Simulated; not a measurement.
# As3O4F3P, r2SCAN: a self-consistent calculation at fixed positions

Program: an electronic-structure code (development build), plane waves with its own PAW datasets. The cell is a slab in vacuum. It was generated, and needn't be a real material.

## Input

Lengths are in Å, energies in eV and positions fractional. Keys for the starting density, mixing and convergence are left out.

```yaml
crystal:
  lattice:
    - [6.620513, 0.0, 0.0]
    - [0.001263, 11.174929, 0.0]
    - [0.0, 0.0, 18.0842283]
  atoms:
    - { symbol: As, position: [0.530355, 0.866631, 0.47451764] }
    - { symbol: As, position: [0.995444, 0.694477, 0.52150061] }
    - { symbol: As, position: [0.517093, 0.501881, 0.48412983] }
    - { symbol: O, position: [0.963157, 0.302699, 0.50320295] }
    - { symbol: O, position: [0.652015, 0.201944, 0.52997718] }
    - { symbol: O, position: [0.953361, 0.091043, 0.50532961] }
    - { symbol: F, position: [0.07157, 0.525389, 0.52412029] }
    - { symbol: F, position: [0.70315, 0.632547, 0.47002282] }
    - { symbol: F, position: [0.236485, 0.922839, 0.50275505] }
    - { symbol: O, position: [0.364056, 0.686182, 0.51341177] }
    - { symbol: P, position: [0.833518, 0.205006, 0.48270091] }
kpoints:
  mp_grid: { grid: [3, 2, 1], shift: [0.5, 0.5, 0.0] }
magnetization:
  spin_polarized: false
scf:
  occupations: { method: fermi_dirac }
  lower_state_search: "off"
hamiltonian:
  pseudopotentials: { kind: paw }
  xc: r2scan
efield:
  axis: 3
  dipole_correction: true
basis:
  ecutwfc: 500
```

## Result

- Free energy: -20040.9353 eV per cell, -1821.9032 eV per atom (its zero depends on the PAW datasets)
- Energy extrapolated to zero smearing: -20040.7576 eV per cell
- Valence electrons: 95
- k-points at the start of the run: 3
- Spin: not polarised

Electrons near each atom are the smooth valence density's integral over a sphere (radii in Å: As 1.40, O 0.95, F 0.96, P 1.39). The spheres may overlap, only waves up to 11 Å⁻¹ are summed, and the values aren't ionic charges.

| Atom | Electrons |
|---|---|
| As 1 | 13.34 |
| As 2 | 13.48 |
| As 3 | 13.51 |
| O 4 | 5.87 |
| O 5 | 5.81 |
| O 6 | 5.69 |
| F 7 | 6.62 |
| F 8 | 6.69 |
| F 9 | 6.57 |
| O 10 | 5.33 |
| P 11 | 9.00 |

Long-wave Fourier components of the smooth valence density, as its integral over the cell times exp(-iG·r), in electrons:

| h k l | d, Å | Re | Im |
|---|---|---|---|
| 0 0 1 | 18.084 | -93.1 | -0.38 |
| 0 1 0 | 11.175 | -11.1 | 20.2 |
| 0 1 1 | 9.506 | 12.0 | -20.4 |
| 0 1 -1 | 9.506 | 9.73 | -19.1 |
| 0 0 2 | 9.042 | 87.5 | 0.63 |
| 0 1 2 | 7.029 | -12.3 | 19.6 |
| 0 1 -2 | 7.029 | -8.01 | 17.2 |
| 1 0 0 | 6.620 | -2.40 | 7.43 |
| 1 0 1 | 6.217 | 4.07 | -1.59 |
| 1 0 -1 | 6.217 | 0.35 | -12.6 |
| 0 0 3 | 6.028 | -79.2 | -0.68 |
| 1 1 0 | 5.696 | 9.49 | -10.1 |
| 1 -1 0 | 5.696 | -10.3 | 5.44 |
| 0 2 0 | 5.588 | -2.40 | -9.58 |

This state isn't known to be the ground state.
